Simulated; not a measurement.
# NaO3Fe2, HSE06: a self-consistent calculation at fixed positions

Program: an electronic-structure code (development build), plane waves with its own PAW datasets. The cell is strained, with displaced atoms. It was generated, and needn't be a real material.

## Input

Lengths are in Å, energies in eV and positions fractional. Keys for the starting density, mixing and convergence are left out.

```yaml
crystal:
  lattice:
    - [3.09909, -0.080569, 0.037879]
    - [-1.61932, 2.668903, -0.00838]
    - [0.096693, 0.031125, 7.476783]
  atoms:
    - { symbol: Na, position: [0.992847, 0.991982, 0.503124] }
    - { symbol: O, position: [0.327912, 0.655979, 0.66422] }
    - { symbol: O, position: [0.68282, 0.341943, 0.334314] }
    - { symbol: O, position: [0.054014, 0.037673, 0.992733] }
    - { symbol: Fe, position: [0.296676, 0.651034, 0.171982], spin: 4.0 }
    - { symbol: Fe, position: [0.672291, 0.328629, 0.831741], spin: 4.0 }
kpoints:
  mp_grid: { grid: [4, 4, 1], shift: [0, 0, 0] }
magnetization:
  spin_polarized: true
scf:
  occupations: { method: fermi_dirac }
hamiltonian:
  pseudopotentials: { kind: paw }
  xc: hse06
basis:
  ecutwfc: 420
```

## Result

The hybrid ran on the mesh above. Its free energy and density were then corrected to a 7×7×3 mesh, by adding the change that a PBE run showed between the two meshes.

- Free energy: -12147.0815 eV per cell, -2024.5136 eV per atom (its zero depends on the PAW datasets)
- Valence electrons: 59
- k-points at the start of the run: 10
- Spin: collinear
- Total spin moment of the cell: about 9.0 μB

Electrons near each atom are the smooth valence density's integral over a sphere (radii in Å: Na 1.40, O 0.95, Fe 1.40). The spheres may overlap, only waves up to 11 Å⁻¹ are summed, and the values aren't ionic charges. The spin moments are the program's own, from other spheres that don't overlap.

| Atom | Electrons | Spin moment, μB |
|---|---|---|
| Na 1 | 9.06 | 0.00 |
| O 2 | 5.69 | 0.35 |
| O 3 | 5.71 | 0.31 |
| O 4 | 5.75 | 0.29 |
| Fe 5 | 15.32 | 3.66 |
| Fe 6 | 15.34 | 3.79 |

Long-wave Fourier components of the smooth valence density, as its integral over the cell times exp(-iG·r), in electrons:

| h k l | d, Å | Re | Im |
|---|---|---|---|
| 0 0 1 | 7.475 | 5.63 | 0.21 |
| 0 0 2 | 3.737 | -6.00 | 0.40 |
| 1 -1 0 | 2.730 | -6.07 | -0.70 |
| 0 1 0 | 2.626 | -5.22 | -1.37 |
| 1 0 0 | 2.607 | -1.28 | -1.71 |
| 1 -1 1 | 2.579 | 2.64 | 0.28 |
| 1 -1 -1 | 2.550 | -14.5 | -1.98 |
| 0 0 3 | 2.492 | -14.4 | 1.71 |
| 0 1 1 | 2.485 | 3.97 | -0.43 |
| 1 0 1 | 2.482 | -14.3 | -3.23 |
| 0 1 -1 | 2.470 | -14.5 | -3.02 |
| 1 0 -1 | 2.442 | 5.57 | -0.32 |
| 1 -1 2 | 2.223 | 34.5 | -0.32 |
| 1 -1 -2 | 2.186 | -1.21 | -0.78 |

This state isn't known to be the ground state. A hybrid can settle in a wrong state on a partly filled d or f shell, so these values are doubtful.
